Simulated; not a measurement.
# RhIO2, PBE with spin-orbit coupling: a self-consistent calculation at fixed positions

Program: an electronic-structure code (development build), plane waves with its own PAW datasets. The cell is a known structure type with other elements put in, then strained and with its atoms displaced. It was generated, and needn't be a real material.

## Input

Lengths are in Å, energies in eV and positions fractional. Keys for the starting density, mixing and convergence are left out.

```yaml
crystal:
  lattice:
    - [3.652879, -0.003038, -0.008783]
    - [-1.82907, 3.1669, -0.008105]
    - [-1.84118, 1.033871, 5.734299]
  atoms:
    - { symbol: Rh, position: [0.021315, 0.092903, 0.983546], spin: 1, spin_axis: [0.14451, 0.9373, 0.31714] }
    - { symbol: I, position: [0.48163, 0.500376, 0.424439] }
    - { symbol: O, position: [0.258858, 0.71343, 0.72924] }
    - { symbol: O, position: [0.709723, 0.353901, 0.251989] }
kpoints:
  mp_grid: { grid: [6, 6, 3], shift: [0.5, 0.5, 0.0] }
magnetization:
  noncollinear: true
  spin_orbit: true
scf:
  occupations: { method: fermi_dirac, width: 0.0183 }
hamiltonian:
  pseudopotentials: { kind: paw_fr }
  xc: pbe
basis:
  ecutwfc: 420
```

## Result

- Free energy: -15047.5810 eV per cell, -3761.8953 eV per atom (its zero depends on the PAW datasets)
- Energy extrapolated to zero smearing: -15047.5797 eV per cell
- Valence electrons: 46
- k-points at the start of the run: 108
- Spin: spinor wavefunctions
- Total spin moment of the cell: about (0.6, 0.6, -0.1) μB

Electrons near each atom are the smooth valence density's integral over a sphere (radii in Å: Rh 1.40, I 1.40, O 0.95). The spheres may overlap, only waves up to 11 Å⁻¹ are summed, and the values aren't ionic charges. The spin moments are the program's own, under a smooth weight round each atom that overlaps its neighbours', so an atom can show some of a neighbour's spin and they needn't add up to the total.

| Atom | Electrons | Spin moment (x, y, z), μB |
|---|---|---|
| Rh 1 | 15.65 | 0.49, 0.48, -0.10 |
| I 2 | 15.22 | -0.01, -0.02, 0.01 |
| O 3 | 5.36 | 0.04, 0.03, -0.01 |
| O 4 | 5.66 | 0.01, 0.00, 0.00 |

Long-wave Fourier components of the smooth valence density, as its integral over the cell times exp(-iG·r), in electrons:

| h k l | d, Å | Re | Im |
|---|---|---|---|
| 0 0 1 | 5.734 | 1.17 | -4.98 |
| 0 1 0 | 3.117 | -4.81 | -5.19 |
| 1 -1 -1 | 3.114 | 5.90 | 8.68 |
| 1 0 0 | 3.105 | -0.73 | -2.84 |
| 1 0 -1 | 2.975 | 11.1 | -6.30 |
| 1 -1 0 | 2.971 | 12.5 | 3.57 |
| 0 1 1 | 2.963 | 10.6 | 0.72 |
| 0 0 2 | 2.867 | 7.22 | 8.89 |
| 0 1 -1 | 2.559 | 21.7 | -11.7 |
| 1 -1 -2 | 2.550 | 20.5 | -3.07 |
| 1 0 1 | 2.537 | 23.8 | 5.66 |
| 1 0 -2 | 2.337 | 4.69 | 2.94 |
| 1 -1 1 | 2.329 | -2.69 | -1.24 |
| 0 1 2 | 2.320 | 7.04 | -9.69 |

This state isn't known to be the ground state.
